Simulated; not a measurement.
# CsCrN3O6, r2SCAN: a self-consistent calculation at fixed positions

Program: an electronic-structure code (development build), plane waves with its own PAW datasets. The cell is a known structure type with other elements put in, at an estimated volume. It was generated, and needn't be a real material.

## Input

Lengths are in Å, energies in eV and positions fractional. Keys for the starting density, mixing and convergence are left out.

```yaml
crystal:
  lattice:
    - [5.24069398, 0.0, 0.0]
    - [0.0, 5.24069398, 0.0]
    - [0.0, 0.0, 5.24069398]
  atoms:
    - { symbol: Cs, position: [0.0, 0.0, 0.0] }
    - { symbol: Cr, position: [0.5, 0.5, 0.5] }
    - { symbol: "N", position: [0.0, 0.5, 0.5] }
    - { symbol: "N", position: [0.5, 0.0, 0.5] }
    - { symbol: "N", position: [0.5, 0.5, 0.0] }
    - { symbol: O, position: [0.0, 0.24, 0.5] }
    - { symbol: O, position: [0.0, 0.76, 0.5] }
    - { symbol: O, position: [0.5, 0.0, 0.24] }
    - { symbol: O, position: [0.5, 0.0, 0.76] }
    - { symbol: O, position: [0.24, 0.5, 0.0] }
    - { symbol: O, position: [0.76, 0.5, 0.0] }
kpoints:
  mp_grid: { grid: [4, 4, 4], shift: [0.5, 0.5, 0.5] }
magnetization:
  spin_polarized: false
scf:
  occupations: { method: cold, width: 0.0207 }
  lower_state_search: "off"
hamiltonian:
  pseudopotentials: { kind: paw }
  xc: r2scan
basis:
  ecutwfc: 500
```

## Result

- Free energy: -13606.3207 eV per cell, -1236.9382 eV per atom (its zero depends on the PAW datasets)
- Energy extrapolated to zero smearing: -13606.3185 eV per cell
- Valence electrons: 74
- k-points at the start of the run: 4
- Spin: not polarised

Electrons near each atom are the smooth valence density's integral over a sphere (radii in Å: Cs 1.40, Cr 1.40, N 1.02, O 0.95). The spheres may overlap, only waves up to 11 Å⁻¹ are summed, and the values aren't ionic charges.

| Atom | Electrons |
|---|---|
| Cs 1 | 6.76 |
| Cr 2 | 12.58 |
| N 3 | 5.30 |
| N 4 | 5.30 |
| N 5 | 5.30 |
| O 6 | 5.66 |
| O 7 | 5.66 |
| O 8 | 5.66 |
| O 9 | 5.66 |
| O 10 | 5.66 |
| O 11 | 5.66 |

Long-wave Fourier components of the smooth valence density, as its integral over the cell times exp(-iG·r), in electrons:

| h k l | d, Å | Re | Im |
|---|---|---|---|
| 0 0 1 | 5.241 | -9.27 | 0.00 |
| 0 1 0 | 5.241 | -9.27 | 0.00 |
| 1 0 0 | 5.241 | -9.27 | 0.00 |
| 0 1 1 | 3.706 | 1.43 | 0.00 |
| 0 1 -1 | 3.706 | 1.43 | 0.00 |
| 1 0 1 | 3.706 | 1.43 | 0.00 |
| 1 0 -1 | 3.706 | 1.43 | 0.00 |
| 1 1 0 | 3.706 | 1.43 | 0.00 |
| 1 -1 0 | 3.706 | 1.43 | 0.00 |
| 1 1 1 | 3.026 | 1.36 | 0.00 |
| 1 1 -1 | 3.026 | 1.36 | 0.00 |
| 1 -1 1 | 3.026 | 1.36 | 0.00 |
| 1 -1 -1 | 3.026 | 1.36 | 0.00 |
| 0 0 2 | 2.620 | 26.5 | 0.00 |

This state isn't known to be the ground state.
